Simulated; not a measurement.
# Nb2Se2C, PBE +U: a self-consistent calculation at fixed positions

Program: an electronic-structure code (development build), plane waves with its own PAW datasets. The cell is a known structure type with other elements put in, then strained and with its atoms displaced. It was generated, and needn't be a real material.

## Input

Lengths are in Å, energies in eV and positions fractional. Keys for the starting density, mixing and convergence are left out.

```yaml
crystal:
  lattice:
    - [1.765644, 3.028576, -0.000415]
    - [-1.748254, 3.018536, 0.020735]
    - [-0.060631, -1.985289, 9.100241]
  atoms:
    - { symbol: Nb, position: [0.402974, 0.361923, 0.121759] }
    - { symbol: Nb, position: [0.608153, 0.64642, 0.878268] }
    - { symbol: Se, position: [0.242426, 0.223799, 0.687268] }
    - { symbol: Se, position: [0.759901, 0.778408, 0.306734] }
    - { symbol: C, position: [0.009848, 0.979025, 0.003343] }
kpoints:
  mp_grid: { grid: [6, 6, 2], shift: [0.5, 0.0, 0.5] }
magnetization:
  spin_polarized: true
scf:
  occupations: { method: fermi_dirac }
hamiltonian:
  pseudopotentials: { kind: paw }
  xc: pbe
  hubbard:
    projectors: atomic
    sites: [{ species: Nb, l: d, u_eff: 2.08 }]
    double_counting: amf
basis:
  ecutwfc: 420
```

## Result

- Free energy: -20297.2276 eV per cell, -4059.4455 eV per atom (its zero depends on the PAW datasets)
- Energy extrapolated to zero smearing: -20297.1970 eV per cell
- Valence electrons: 62
- k-points at the start of the run: 36
- Spin: collinear, with every site's spin moment under 0.01 μB

Electrons near each atom are the smooth valence density's integral over a sphere (radii in Å: Nb 1.40, Se 1.40, C 1.06). The spheres may overlap, only waves up to 11 Å⁻¹ are summed, and the values aren't ionic charges.

| Atom | Electrons |
|---|---|
| Nb 1 | 11.43 |
| Nb 2 | 11.36 |
| Se 3 | 15.03 |
| Se 4 | 15.08 |
| C 5 | 3.83 |

Long-wave Fourier components of the smooth valence density, as its integral over the cell times exp(-iG·r), in electrons:

| h k l | d, Å | Re | Im |
|---|---|---|---|
| 0 0 1 | 9.106 | 9.81 | -0.29 |
| 0 0 2 | 4.553 | -15.4 | -0.87 |
| 0 0 3 | 3.035 | 13.1 | 0.96 |
| 1 0 0 | 3.025 | -7.29 | 0.22 |
| 0 1 0 | 3.017 | -2.38 | 0.52 |
| 1 1 -1 | 3.003 | -3.40 | 0.67 |
| 1 0 -1 | 2.977 | -20.4 | 0.50 |
| 1 1 0 | 2.956 | -18.2 | 0.45 |
| 0 1 -1 | 2.950 | -17.6 | 0.86 |
| 0 1 1 | 2.784 | 7.64 | 0.78 |
| 1 0 1 | 2.774 | 8.75 | 0.46 |
| 1 1 -2 | 2.758 | 7.80 | 0.08 |
| 1 0 -2 | 2.668 | 21.5 | -0.86 |
| 1 1 1 | 2.653 | 21.6 | -0.35 |

This state isn't known to be the ground state.
